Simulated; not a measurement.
# CoSe, a composed functional: a self-consistent calculation at fixed positions

Program: an electronic-structure code (development build), plane waves with its own PAW datasets. The cell is a known structure type with other elements put in, at an estimated volume. It was generated, and needn't be a real material.

## Input

Lengths are in Å, energies in eV and positions fractional. Keys for the starting density, mixing and convergence are left out.

```yaml
crystal:
  lattice:
    - [3.791153, 0.0, 0.0]
    - [1.338217, 3.547111, 0.0]
    - [1.338217, 0.925421, 3.424271]
  atoms:
    - { symbol: Co, position: [0.0, 0.0, 0.0], spin: 3.0 }
    - { symbol: Se, position: [0.5, 0.5, 0.5], spin: 0.0 }
kpoints:
  mp_grid: { grid: [5, 5, 5], shift: [0, 0, 0] }
magnetization:
  spin_polarized: true
scf:
  occupations: { method: fermi_dirac, width: 0.0246 }
hamiltonian:
  pseudopotentials: { kind: paw }
  xc: { exchange: pbesol, correlation: pbesol, exx: { coeff: 0.236 } }
basis:
  ecutwfc: 420
```

## Result

- Free energy: -10536.8526 eV per cell, -5268.4263 eV per atom (its zero depends on the PAW datasets)
- Energy extrapolated to zero smearing: -10536.8524 eV per cell
- Valence electrons: 33
- k-points at the start of the run: 19
- Spin: collinear
- Total spin moment of the cell: about 2.3 μB

Electrons near each atom are the smooth valence density's integral over a sphere (radii in Å: Co 1.39, Se 1.40). The spheres may overlap, only waves up to 11 Å⁻¹ are summed, and the values aren't ionic charges. The spin moments are the program's own, from other spheres that don't overlap.

| Atom | Electrons | Spin moment, μB |
|---|---|---|
| Co 1 | 15.71 | 2.39 |
| Se 2 | 14.77 | -0.06 |

Long-wave Fourier components of the smooth valence density, as the integral over the cell of the density times exp(-iG·r), in electrons:

| h k l | d, Å | Re | Im |
|---|---|---|---|
| 0 0 1 | 3.424 | 1.47 | 0.00 |
| 1 0 0 | 3.424 | 1.47 | 0.00 |
| 0 1 0 | 3.424 | 1.47 | 0.00 |
| 1 1 1 | 2.859 | 1.72 | 0.00 |
| 1 0 1 | 2.816 | 22.4 | 0.00 |
| 1 1 0 | 2.816 | 22.4 | 0.00 |
| 0 1 1 | 2.816 | 22.4 | 0.00 |
| 1 0 -1 | 2.156 | 18.5 | 0.00 |
| 0 1 -1 | 2.156 | 18.5 | 0.00 |
| 1 -1 0 | 2.156 | 18.5 | 0.00 |
| 1 1 2 | 1.859 | 16.3 | 0.00 |
| 2 1 1 | 1.859 | 16.3 | 0.00 |
| 1 2 1 | 1.859 | 16.3 | 0.00 |
| 1 1 -1 | 1.825 | 1.88 | 0.00 |

A later search on this cell and these settings reached a state 390 meV per atom lower, so the state above isn't the ground state.
